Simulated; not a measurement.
# La2Si4Al2, r2SCAN: a self-consistent calculation at fixed positions

Program: an electronic-structure code (development build), plane waves with its own PAW datasets. The cell matches entry 7222181 of the Crystallography Open Database, at 1.033 times its volume per atom.

## Input

Lengths are in Å, energies in eV and positions fractional. Keys for the starting density, mixing and convergence are left out.

```yaml
crystal:
  lattice:
    - [4.24158527, 0.0, 0.0]
    - [-2.12079264, 3.67331798, 0.0]
    - [0.0, 0.0, 11.56125138]
  atoms:
    - { symbol: La, position: [0.0, 0.0, 0.1867] }
    - { symbol: La, position: [0.0, 0.0, 0.8133] }
    - { symbol: Si, position: [0.3333, 0.6667, 0.9935] }
    - { symbol: Si, position: [0.6667, 0.3333, 0.0065] }
    - { symbol: Si, position: [0.3333, 0.6667, 0.3593] }
    - { symbol: Si, position: [0.6667, 0.3333, 0.6407] }
    - { symbol: Al, position: [0.3333, 0.6667, 0.583] }
    - { symbol: Al, position: [0.6667, 0.3333, 0.417] }
kpoints:
  mp_grid: { grid: [5, 5, 2], shift: [0.0, 0.0, 0.0] }
magnetization:
  spin_polarized: false
scf:
  occupations: { method: gaussian, width: 0.117 }
  lower_state_search: "off"
hamiltonian:
  pseudopotentials: { kind: paw }
  xc: r2scan
basis:
  ecutwfc: 500
```

## Result

- Free energy: -16170.8063 eV per cell, -2021.3508 eV per atom (its zero depends on the PAW datasets)
- Energy extrapolated to zero smearing: -16170.7862 eV per cell
- Valence electrons: 44
- k-points at the start of the run: 18
- Spin: not polarised

Electrons near each atom are the smooth valence density's integral over a sphere (radii in Å: La 1.40, Si 1.40, Al 1.40). The spheres may overlap, only waves up to 11 Å⁻¹ are summed, and the values aren't ionic charges.

| Atom | Electrons |
|---|---|
| La 1 | 8.19 |
| La 2 | 8.19 |
| Si 3 | 3.41 |
| Si 4 | 3.41 |
| Si 5 | 3.46 |
| Si 6 | 3.46 |
| Al 7 | 2.09 |
| Al 8 | 2.09 |

Long-wave Fourier components of the smooth valence density, as its integral over the cell times exp(-iG·r), in electrons:

| h k l | d, Å | Re | Im |
|---|---|---|---|
| 0 0 1 | 11.561 | 5.87 | 0.00 |
| 0 0 2 | 5.781 | -4.72 | 0.00 |
| 0 0 3 | 3.854 | -3.55 | 0.00 |
| 1 -1 0 | 3.673 | 6.20 | 0.00 |
| 0 1 0 | 3.673 | 6.20 | 0.00 |
| 1 0 0 | 3.673 | 6.20 | 0.00 |
| 1 -1 1 | 3.501 | 5.42 | 0.00 |
| 1 -1 -1 | 3.501 | 2.72 | 0.00 |
| 0 1 1 | 3.501 | 5.42 | 0.00 |
| 0 1 -1 | 3.501 | 2.72 | 0.00 |
| 1 0 1 | 3.501 | 2.72 | 0.00 |
| 1 0 -1 | 3.501 | 5.42 | 0.00 |
| 1 -1 2 | 3.100 | -8.49 | 0.00 |
| 1 -1 -2 | 3.100 | -5.57 | 0.00 |

This state isn't known to be the ground state.
